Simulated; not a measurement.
# Fe8Ti4, PBE: a self-consistent calculation at fixed positions

Program: an electronic-structure code (development build), plane waves with its own PAW datasets. The cell is a known structure type with other elements put in, at an estimated volume. It was generated, and needn't be a real material.

## Input

Lengths are in Å, energies in eV and positions fractional. Keys for the starting density, mixing and convergence are left out.

```yaml
crystal:
  lattice:
    - [2.429594, 4.208177, 0.0]
    - [-2.429594, 4.208177, 0.0]
    - [0.0, 0.0, 7.877948]
  atoms:
    - { symbol: Fe, position: [0.0, 0.0, 0.0], spin: 4.0 }
    - { symbol: Fe, position: [0.0, 0.0, 0.5], spin: 4.0 }
    - { symbol: Fe, position: [0.833, 0.833, 0.25], spin: 4.0 }
    - { symbol: Fe, position: [0.167, 0.666, 0.75], spin: 4.0 }
    - { symbol: Fe, position: [0.334, 0.833, 0.25], spin: 4.0 }
    - { symbol: Fe, position: [0.167, 0.167, 0.75], spin: 4.0 }
    - { symbol: Fe, position: [0.833, 0.334, 0.25], spin: 4.0 }
    - { symbol: Fe, position: [0.666, 0.167, 0.75], spin: 4.0 }
    - { symbol: Ti, position: [0.3333, 0.3334, 0.063], spin: 1.0 }
    - { symbol: Ti, position: [0.6666, 0.6667, 0.563], spin: 1.0 }
    - { symbol: Ti, position: [0.3333, 0.3334, 0.437], spin: 1.0 }
    - { symbol: Ti, position: [0.6667, 0.6667, 0.937], spin: 1.0 }
kpoints:
  mp_grid: { grid: [4, 4, 3], shift: [0.0, 0.0, 0.0] }
magnetization:
  spin_polarized: true
scf:
  occupations: { method: fermi_dirac }
hamiltonian:
  pseudopotentials: { kind: paw }
  xc: pbe
basis:
  ecutwfc: 420
```

## Result

- Free energy: -45846.0970 eV per cell, -3820.5081 eV per atom (its zero depends on the PAW datasets)
- Energy extrapolated to zero smearing: -45845.8958 eV per cell
- Valence electrons: 176
- k-points at the start of the run: 17
- Spin: collinear
- Total spin moment of the cell: about 11.1 μB

Electrons near each atom are the smooth valence density's integral over a sphere (radii in Å: Fe 1.40, Ti 1.40). The spheres may overlap, only waves up to 11 Å⁻¹ are summed, and the values aren't ionic charges. The spin moments are the program's own, from other spheres that don't overlap.

| Atom | Electrons | Spin moment, μB |
|---|---|---|
| Fe 1 | 16.07 | 1.75 |
| Fe 2 | 16.07 | 1.75 |
| Fe 3 | 16.06 | 1.86 |
| Fe 4 | 16.06 | 1.86 |
| Fe 5 | 16.06 | 1.86 |
| Fe 6 | 16.06 | 1.86 |
| Fe 7 | 16.06 | 1.86 |
| Fe 8 | 16.06 | 1.86 |
| Ti 9 | 10.84 | -0.65 |
| Ti 10 | 10.84 | -0.65 |
| Ti 11 | 10.84 | -0.65 |
| Ti 12 | 10.84 | -0.65 |

Long-wave Fourier components of the smooth valence density, as its integral over the cell times exp(-iG·r), in electrons:

| h k l | d, Å | Re | Im |
|---|---|---|---|
| 0 1 0 | 4.208 | 21.7 | 0.01 |
| 1 0 0 | 4.208 | 21.7 | 0.00 |
| 1 1 0 | 4.208 | 21.7 | 0.00 |
| 0 0 2 | 3.939 | -27.5 | 0.00 |
| 0 1 1 | 3.712 | 10.9 | 0.00 |
| 0 1 -1 | 3.712 | -10.9 | 0.00 |
| 1 0 1 | 3.712 | 10.9 | 0.00 |
| 1 0 -1 | 3.712 | -10.9 | 0.00 |
| 1 1 1 | 3.712 | -10.9 | 0.00 |
| 1 1 -1 | 3.712 | 10.9 | 0.00 |
| 0 1 2 | 2.876 | 1.48 | 0.00 |
| 0 1 -2 | 2.876 | 1.48 | 0.00 |
| 1 0 2 | 2.876 | 1.48 | 0.00 |
| 1 0 -2 | 2.876 | 1.48 | 0.00 |

This state isn't known to be the ground state.
